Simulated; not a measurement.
# CmO, PBE: a self-consistent calculation at fixed positions

Program: an electronic-structure code (development build), plane waves with its own PAW datasets. The cell matches entry 1528054 of the Crystallography Open Database, at 0.986 times its volume per atom.

## Input

Lengths are in Å, energies in eV and positions fractional. Keys for the starting density, mixing and convergence are left out.

```yaml
crystal:
  lattice:
    - [0.0, 2.53349, 2.53349]
    - [2.53349, 0.0, 2.53349]
    - [2.53349, 2.53349, 0.0]
  atoms:
    - { symbol: Cm, position: [0.0, 0.0, 0.0] }
    - { symbol: O, position: [0.5, 0.5, 0.5] }
kpoints:
  mp_grid: { grid: [6, 6, 6], shift: [0.0, 0.0, 0.0] }
magnetization:
  spin_polarized: false
scf:
  occupations: { method: fermi_dirac }
  lower_state_search: "off"
hamiltonian:
  pseudopotentials: { kind: paw }
  xc: pbe
basis:
  ecutwfc: 420
```

## Result

- Free energy: -16760.2750 eV per cell, -8380.1375 eV per atom (its zero depends on the PAW datasets)
- Energy extrapolated to zero smearing: -16760.0343 eV per cell
- Valence electrons: 24
- k-points at the start of the run: 16
- Spin: not polarised

Electrons near each atom are the smooth valence density's integral over a sphere (radii in Å: Cm 1.40, O 0.95). The spheres may overlap, only waves up to 11 Å⁻¹ are summed, and the values aren't ionic charges.

| Atom | Electrons |
|---|---|
| Cm 1 | 15.54 |
| O 2 | 5.59 |

Long-wave Fourier components of the smooth valence density, as its integral over the cell times exp(-iG·r), in electrons:

| h k l | d, Å | Re | Im |
|---|---|---|---|
| 0 0 1 | 2.925 | 5.03 | 0.00 |
| 0 1 0 | 2.925 | 5.03 | 0.00 |
| 1 0 0 | 2.925 | 5.03 | 0.00 |
| 1 1 1 | 2.925 | 5.03 | 0.00 |
| 0 1 1 | 2.534 | 11.9 | 0.00 |
| 1 0 1 | 2.534 | 11.9 | 0.00 |
| 1 1 0 | 2.534 | 11.9 | 0.00 |
| 0 1 -1 | 1.791 | 6.88 | 0.00 |
| 1 0 -1 | 1.791 | 6.88 | 0.00 |
| 1 1 2 | 1.791 | 6.88 | 0.00 |
| 1 2 1 | 1.791 | 6.88 | 0.00 |
| 1 -1 0 | 1.791 | 6.88 | 0.00 |
| 2 1 1 | 1.791 | 6.88 | 0.00 |
| 0 1 2 | 1.528 | 1.10 | 0.00 |

This state isn't known to be the ground state.
